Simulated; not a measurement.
# W2Li2O8Ni, r2SCAN: a self-consistent calculation at fixed positions

Program: an electronic-structure code (development build), plane waves with its own PAW datasets. The cell is a slab in vacuum. It was generated, and needn't be a real material.

## Input

Lengths are in Å, energies in eV and positions fractional. Keys for the starting density, mixing and convergence are left out.

```yaml
crystal:
  lattice:
    - [4.93228, 0.0, 0.0]
    - [-2.336827, 4.939611, 0.0]
    - [0.0, 0.0, 16.206503]
  atoms:
    - { symbol: W, position: [0.341498, 0.687646, 0.130246] }
    - { symbol: W, position: [0.744734, 0.47811, 0.013769] }
    - { symbol: Li, position: [0.250677, 0.464177, 0.336113] }
    - { symbol: Li, position: [0.07784, 0.116125, 0.157607] }
    - { symbol: O, position: [0.117388, 0.495136, 0.220601] }
    - { symbol: O, position: [0.211474, 0.074653, 0.275533] }
    - { symbol: O, position: [0.628559, 0.963486, 0.183112] }
    - { symbol: O, position: [0.68901, 0.615597, 0.315156] }
    - { symbol: O, position: [0.560059, 0.73716, 0.012349] }
    - { symbol: O, position: [0.539998, 0.430414, 0.131423] }
    - { symbol: O, position: [0.096762, 0.829017, 0.088317] }
    - { symbol: O, position: [0.998085, 0.337612, 0.058682] }
    - { symbol: Ni, position: [0.668431, 0.295265, 0.249372] }
kpoints:
  mp_grid: { grid: [4, 4, 1], shift: [0.0, 0.5, 0.0] }
magnetization:
  spin_polarized: false
scf:
  occupations: { method: cold, width: 0.0286 }
  lower_state_search: "off"
hamiltonian:
  pseudopotentials: { kind: paw }
  xc: r2scan
basis:
  ecutwfc: 500
```

## Result

- Free energy: -31591.5338 eV per cell, -2430.1180 eV per atom (its zero depends on the PAW datasets)
- Energy extrapolated to zero smearing: -31591.5342 eV per cell
- Valence electrons: 100
- k-points at the start of the run: 8
- Spin: not polarised

Electrons near each atom are the smooth valence density's integral over a sphere (radii in Å: W 1.40, Li 1.40, O 0.95, Ni 1.38). The spheres may overlap, only waves up to 11 Å⁻¹ are summed, and the values aren't ionic charges.

| Atom | Electrons |
|---|---|
| W 1 | 13.40 |
| W 2 | 12.42 |
| Li 3 | 2.83 |
| Li 4 | 3.36 |
| O 5 | 5.72 |
| O 6 | 5.38 |
| O 7 | 5.77 |
| O 8 | 5.38 |
| O 9 | 5.66 |
| O 10 | 5.67 |
| O 11 | 5.75 |
| O 12 | 5.71 |
| Ni 13 | 17.37 |

Long-wave Fourier components of the smooth valence density, as the integral over the cell of the density times exp(-iG·r), in electrons:

| h k l | d, Å | Re | Im |
|---|---|---|---|
| 0 0 1 | 16.206 | 43.7 | -66.7 |
| 0 0 2 | 8.103 | -14.8 | -31.0 |
| 0 0 3 | 5.402 | 4.76 | 3.94 |
| 0 1 0 | 4.940 | -24.1 | -3.40 |
| 0 1 1 | 4.725 | -21.4 | 18.7 |
| 0 1 -1 | 4.725 | -4.35 | -3.88 |
| 1 0 0 | 4.458 | -12.1 | 12.2 |
| 1 -1 0 | 4.366 | -9.65 | -7.66 |
| 1 0 1 | 4.299 | 1.86 | 14.4 |
| 1 0 -1 | 4.299 | -7.25 | -4.92 |
| 0 1 2 | 4.218 | 0.51 | 20.1 |
| 0 1 -2 | 4.218 | -11.8 | 13.7 |
| 1 -1 1 | 4.216 | -11.7 | 10.4 |
| 1 -1 -1 | 4.216 | -0.45 | -7.38 |

This state isn't known to be the ground state. Spin polarisation was switched off, and a magnetic state may lie much lower.
